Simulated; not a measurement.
# PbPdY, PBE: a self-consistent calculation at fixed positions

Program: an electronic-structure code (development build), plane waves with its own PAW datasets. The cell is a known structure type with other elements put in, at an estimated volume. It was generated, and needn't be a real material.

## Input

Lengths are in Å, energies in eV and positions fractional. Keys for the starting density, mixing and convergence are left out.

```yaml
crystal:
  lattice:
    - [0.0, 3.324066, 3.324066]
    - [3.324066, 0.0, 3.324066]
    - [3.324066, 3.324066, 0.0]
  atoms:
    - { symbol: Pb, position: [0.0, 0.0, 0.0] }
    - { symbol: Pd, position: [0.25, 0.25, 0.25] }
    - { symbol: "Y", position: [0.5, 0.5, 0.5] }
kpoints:
  mp_grid: { grid: [5, 5, 5], shift: [0.0, 0.0, 0.0] }
magnetization:
  spin_polarized: false
scf:
  occupations: { method: fermi_dirac }
  lower_state_search: "off"
hamiltonian:
  pseudopotentials: { kind: paw }
  xc: pbe
basis:
  ecutwfc: 420
```

## Result

- Free energy: -22730.0340 eV per cell, -7576.6780 eV per atom (its zero depends on the PAW datasets)
- Energy extrapolated to zero smearing: -22729.9915 eV per cell
- Valence electrons: 43
- k-points at the start of the run: 10
- Spin: not polarised

Electrons near each atom are the smooth valence density's integral over a sphere (radii in Å: Pb 1.40, Pd 1.40, Y 1.40). The spheres may overlap, only waves up to 11 Å⁻¹ are summed, and the values aren't ionic charges.

| Atom | Electrons |
|---|---|
| Pb 1 | 12.18 |
| Pd 2 | 17.43 |
| Y 3 | 8.89 |

Long-wave Fourier components of the smooth valence density, as the integral over the cell of the density times exp(-iG·r), in electrons:

| h k l | d, Å | Re | Im |
|---|---|---|---|
| 0 1 0 | 3.838 | 2.68 | -13.7 |
| 1 0 0 | 3.838 | 2.68 | -13.7 |
| 0 0 1 | 3.838 | 2.68 | -13.7 |
| 1 1 1 | 3.838 | 2.68 | 13.7 |
| 1 1 0 | 3.324 | 1.52 | 0.00 |
| 0 1 1 | 3.324 | 1.52 | 0.00 |
| 1 0 1 | 3.324 | 1.52 | 0.00 |
| 1 -1 0 | 2.350 | 18.4 | 0.00 |
| 0 1 -1 | 2.350 | 18.4 | 0.00 |
| 1 0 -1 | 2.350 | 18.4 | 0.00 |
| 1 2 1 | 2.350 | 18.4 | 0.00 |
| 2 1 1 | 2.350 | 18.4 | 0.00 |
| 1 1 2 | 2.350 | 18.4 | 0.00 |
| 0 2 1 | 2.005 | 1.37 | 7.33 |

This state isn't known to be the ground state.
